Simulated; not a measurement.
# Sn2Hf2Pd2, PBE: a self-consistent calculation at fixed positions

Program: an electronic-structure code (development build), plane waves with its own PAW datasets. The cell is disordered. It was generated, and needn't be a real material.

## Input

Lengths are in Å, energies in eV and positions fractional. Keys for the starting density, mixing and convergence are left out.

```yaml
crystal:
  lattice:
    - [4.488437, -0.418536, -0.948693]
    - [0.010376, 5.715692, 0.398775]
    - [0.246228, -0.030906, 5.448788]
  atoms:
    - { symbol: Sn, position: [0.53949, 0.672029, 0.999254] }
    - { symbol: Sn, position: [0.096078, 0.908987, 0.348702] }
    - { symbol: Hf, position: [0.01823, 0.292108, 0.754709] }
    - { symbol: Hf, position: [0.580105, 0.164363, 0.138416] }
    - { symbol: Pd, position: [0.136206, 0.452118, 0.264271] }
    - { symbol: Pd, position: [0.621754, 0.683626, 0.518942] }
kpoints:
  mp_grid: { grid: [4, 3, 4], shift: [0.0, 0.5, 0.5] }
magnetization:
  spin_polarized: false
scf:
  occupations: { method: fermi_dirac }
  lower_state_search: "off"
hamiltonian:
  pseudopotentials: { kind: paw }
  xc: pbe
basis:
  ecutwfc: 420
```

## Result

- Free energy: -57436.8406 eV per cell, -9572.8068 eV per atom (its zero depends on the PAW datasets)
- Energy extrapolated to zero smearing: -57436.7516 eV per cell
- Valence electrons: 116
- k-points at the start of the run: 24
- Spin: not polarised

Electrons near each atom are the smooth valence density's integral over a sphere (radii in Å: Sn 1.40, Hf 1.40, Pd 1.40). The spheres may overlap, only waves up to 11 Å⁻¹ are summed, and the values aren't ionic charges.

| Atom | Electrons |
|---|---|
| Sn 1 | 12.33 |
| Sn 2 | 12.34 |
| Hf 3 | 23.67 |
| Hf 4 | 23.93 |
| Pd 5 | 17.40 |
| Pd 6 | 17.27 |

Long-wave Fourier components of the smooth valence density, as the integral over the cell of the density times exp(-iG·r), in electrons:

| h k l | d, Å | Re | Im |
|---|---|---|---|
| 0 1 0 | 5.692 | -11.4 | -15.1 |
| 0 0 1 | 5.377 | 3.15 | -17.7 |
| 1 0 0 | 4.526 | -0.17 | 3.48 |
| 0 1 1 | 4.006 | 8.64 | -26.0 |
| 0 1 -1 | 3.818 | -1.00 | -10.8 |
| 1 0 -1 | 3.764 | -9.32 | -12.9 |
| 1 -1 0 | 3.718 | -2.64 | 25.0 |
| 1 1 0 | 3.390 | -11.6 | -12.9 |
| 1 -1 -1 | 3.315 | 3.52 | -13.0 |
| 1 0 1 | 3.224 | -19.6 | 18.0 |
| 1 1 -1 | 2.989 | -34.8 | 16.4 |
| 1 -1 1 | 2.853 | -34.8 | 11.7 |
| 0 2 0 | 2.846 | -21.7 | -7.37 |
| 1 1 1 | 2.760 | 35.7 | 9.51 |

This state isn't known to be the ground state.
